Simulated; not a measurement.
# H, a composed functional: a self-consistent calculation at fixed positions

Program: an electronic-structure code (development build), plane waves with its own PAW datasets. The system is an isolated atom, molecule or cluster in a periodic box.

## Input

Lengths are in Å, energies in eV and positions fractional. Keys for the starting density, mixing and convergence are left out.

```yaml
crystal:
  lattice:
    - [9.602271, 0.0, 0.0]
    - [0.0, 9.893915, 0.0]
    - [0.0, 0.0, 9.87938]
  atoms:
    - { symbol: H, position: [0.5, 0.5, 0.5], spin: 1.0 }
kpoints:
  mp_grid: { grid: [1, 1, 1], shift: [0.0, 0.0, 0.0] }
magnetization:
  spin_polarized: true
scf:
  occupations: { method: gaussian, width: 0.0727 }
hamiltonian:
  pseudopotentials: { kind: paw }
  xc: { exchange: r2scan, correlation: pbesol }
basis:
  ecutwfc: 500
```

## Result

- Free energy: -13.8230 eV per cell, -13.8230 eV per atom (its zero depends on the PAW datasets)
- Energy extrapolated to zero smearing: -13.8230 eV per cell
- Valence electrons: 1
- k-points at the start of the run: 1
- Spin: collinear
- Total spin moment of the cell: about 1.0 μB

Electrons near each atom are the smooth valence density's integral over a sphere (radii in Å: H 0.66). The spheres may overlap, only waves up to 11 Å⁻¹ are summed, and the values aren't ionic charges. The spin moments are the program's own, from other spheres that don't overlap.

| Atom | Electrons | Spin moment, μB |
|---|---|---|
| H 1 | 0.46 | 1.00 |

Long-wave Fourier components of the smooth valence density, as its integral over the cell times exp(-iG·r), in electrons:

| h k l | d, Å | Re | Im |
|---|---|---|---|
| 0 1 0 | 9.894 | -0.94 | 0.00 |
| 0 0 1 | 9.879 | -0.94 | 0.00 |
| 1 0 0 | 9.602 | -0.94 | 0.00 |
| 0 1 1 | 6.991 | 0.89 | 0.00 |
| 0 1 -1 | 6.991 | 0.89 | 0.00 |
| 1 1 0 | 6.891 | 0.89 | 0.00 |
| 1 -1 0 | 6.891 | 0.89 | 0.00 |
| 1 0 1 | 6.886 | 0.89 | 0.00 |
| 1 0 -1 | 6.886 | 0.89 | 0.00 |
| 1 1 1 | 5.652 | -0.84 | 0.00 |
| 1 1 -1 | 5.652 | -0.84 | 0.00 |
| 1 -1 1 | 5.652 | -0.84 | 0.00 |
| 1 -1 -1 | 5.652 | -0.84 | 0.00 |
| 0 2 0 | 4.947 | 0.81 | 0.00 |

This state isn't known to be the ground state.
